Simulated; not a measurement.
# NiF6Pt2, r2SCAN: a self-consistent calculation at fixed positions

Program: an electronic-structure code (development build), plane waves with its own PAW datasets. The cell is a known structure type with other elements put in, at an estimated volume. It was generated, and needn't be a real material.

## Input

Lengths are in Å, energies in eV and positions fractional. Keys for the starting density, mixing and convergence are left out.

```yaml
crystal:
  lattice:
    - [2.68515451, 4.65082172, 0.0]
    - [-2.68515451, 4.65082172, 0.0]
    - [0.0, 0.0, 4.19738582]
  atoms:
    - { symbol: Ni, position: [0.0, 0.0, 0.0] }
    - { symbol: F, position: [0.16, 0.68, 0.198] }
    - { symbol: F, position: [0.16, 0.16, 0.198] }
    - { symbol: F, position: [0.68, 0.16, 0.198] }
    - { symbol: F, position: [0.84, 0.32, 0.802] }
    - { symbol: F, position: [0.32, 0.84, 0.802] }
    - { symbol: F, position: [0.84, 0.84, 0.802] }
    - { symbol: Pt, position: [0.3333, 0.3334, 0.692] }
    - { symbol: Pt, position: [0.6667, 0.6666, 0.308] }
kpoints:
  mp_grid: { grid: [4, 4, 4], shift: [0.0, 0.0, 0.5] }
magnetization:
  spin_polarized: false
scf:
  occupations: { method: fermi_dirac, width: 0.0217 }
  lower_state_search: "off"
hamiltonian:
  pseudopotentials: { kind: paw }
  xc: r2scan
basis:
  ecutwfc: 500
```

## Result

- Free energy: -35764.8892 eV per cell, -3973.8766 eV per atom (its zero depends on the PAW datasets)
- Energy extrapolated to zero smearing: -35764.8780 eV per cell
- Valence electrons: 96
- k-points at the start of the run: 20
- Spin: not polarised

Electrons near each atom are the smooth valence density's integral over a sphere (radii in Å: Ni 1.38, F 0.96, Pt 1.40). The spheres may overlap, only waves up to 11 Å⁻¹ are summed, and the values aren't ionic charges.

| Atom | Electrons |
|---|---|
| Ni 1 | 21.37 |
| F 2 | 6.77 |
| F 3 | 6.77 |
| F 4 | 6.77 |
| F 5 | 6.77 |
| F 6 | 6.77 |
| F 7 | 6.77 |
| Pt 8 | 16.34 |
| Pt 9 | 16.34 |

Long-wave Fourier components of the smooth valence density, as its integral over the cell times exp(-iG·r), in electrons:

| h k l | d, Å | Re | Im |
|---|---|---|---|
| 0 1 0 | 4.651 | 9.38 | 0.00 |
| 1 1 0 | 4.651 | 9.39 | 0.00 |
| 1 0 0 | 4.651 | 9.39 | 0.00 |
| 0 0 1 | 4.197 | 17.2 | 0.00 |
| 0 1 1 | 3.116 | 29.6 | 0.00 |
| 0 1 -1 | 3.116 | 9.89 | 0.00 |
| 1 0 1 | 3.116 | 29.7 | 0.00 |
| 1 0 -1 | 3.116 | 9.87 | 0.00 |
| 1 1 1 | 3.116 | 9.87 | 0.00 |
| 1 1 -1 | 3.116 | 29.7 | 0.00 |
| 1 2 0 | 2.685 | 22.0 | 0.00 |
| 1 -1 0 | 2.685 | 22.0 | 0.00 |
| 2 1 0 | 2.685 | 22.0 | 0.00 |
| 0 2 0 | 2.325 | -10.3 | 0.00 |

This state isn't known to be the ground state.
